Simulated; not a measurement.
# NbH2, a composed functional: a self-consistent calculation at fixed positions

Program: an electronic-structure code (development build), plane waves with its own PAW datasets. The cell is strained, with displaced atoms. It was generated, and needn't be a real material.

## Input

Lengths are in Å, energies in eV and positions fractional. Keys for the starting density, mixing and convergence are left out.

```yaml
crystal:
  lattice:
    - [-0.053803, 2.24495, 2.2461]
    - [2.160327, 0.022005, 2.170292]
    - [2.217453, 2.226267, -0.03512]
  atoms:
    - { symbol: Nb, position: [0.997937, 0.011666, 0.966769] }
    - { symbol: H, position: [0.25181, 0.234305, 0.263147] }
    - { symbol: H, position: [0.767295, 0.714629, 0.735712] }
kpoints:
  mp_grid: { grid: [4, 5, 4], shift: [0, 0, 0] }
magnetization:
  spin_polarized: false
scf:
  occupations: { method: fermi_dirac }
hamiltonian:
  pseudopotentials: { kind: paw }
  xc:
    exchange: pbe
    correlation: pbe
    exx: { coeff: 0.245, omega: 0.225 }
basis:
  ecutwfc: 420
```

## Result

The hybrid ran on the mesh above. Its free energy and density were then corrected to a 7×7×7 mesh, by adding the change that a PBE run showed between the two meshes.

- Free energy: -4586.6886 eV per cell, -1528.8962 eV per atom (its zero depends on the PAW datasets)
- Valence electrons: 15
- k-points at the start of the run: 42
- Spin: not polarised

Electrons near each atom are the smooth valence density's integral over a sphere (radii in Å: Nb 1.40, H 0.66). The spheres may overlap, only waves up to 11 Å⁻¹ are summed, and the values aren't ionic charges.

| Atom | Electrons |
|---|---|
| Nb 1 | 11.69 |
| H 2 | 0.79 |
| H 3 | 0.81 |

Long-wave Fourier components of the smooth valence density, as its integral over the cell times exp(-iG·r), in electrons:

| h k l | d, Å | Re | Im |
|---|---|---|---|
| 1 0 0 | 2.622 | 5.80 | 0.08 |
| 0 0 1 | 2.594 | 5.40 | 1.18 |
| 1 1 1 | 2.539 | 5.52 | 0.82 |
| 0 1 0 | 2.506 | 5.22 | -0.41 |
| 1 0 1 | 2.224 | 3.34 | 1.06 |
| 1 1 0 | 2.223 | 3.44 | -0.38 |
| 0 1 1 | 2.214 | 3.40 | 0.43 |
| 1 0 -1 | 1.609 | 2.85 | -0.47 |
| 2 1 1 | 1.587 | 2.75 | 0.37 |
| 1 1 2 | 1.571 | 2.56 | 0.78 |
| 1 -1 0 | 1.567 | 2.66 | 0.03 |
| 0 1 -1 | 1.558 | 2.55 | -0.44 |
| 1 2 1 | 1.531 | 2.47 | 0.31 |
| 2 1 0 | 1.366 | 1.23 | -0.07 |

This state isn't known to be the ground state.
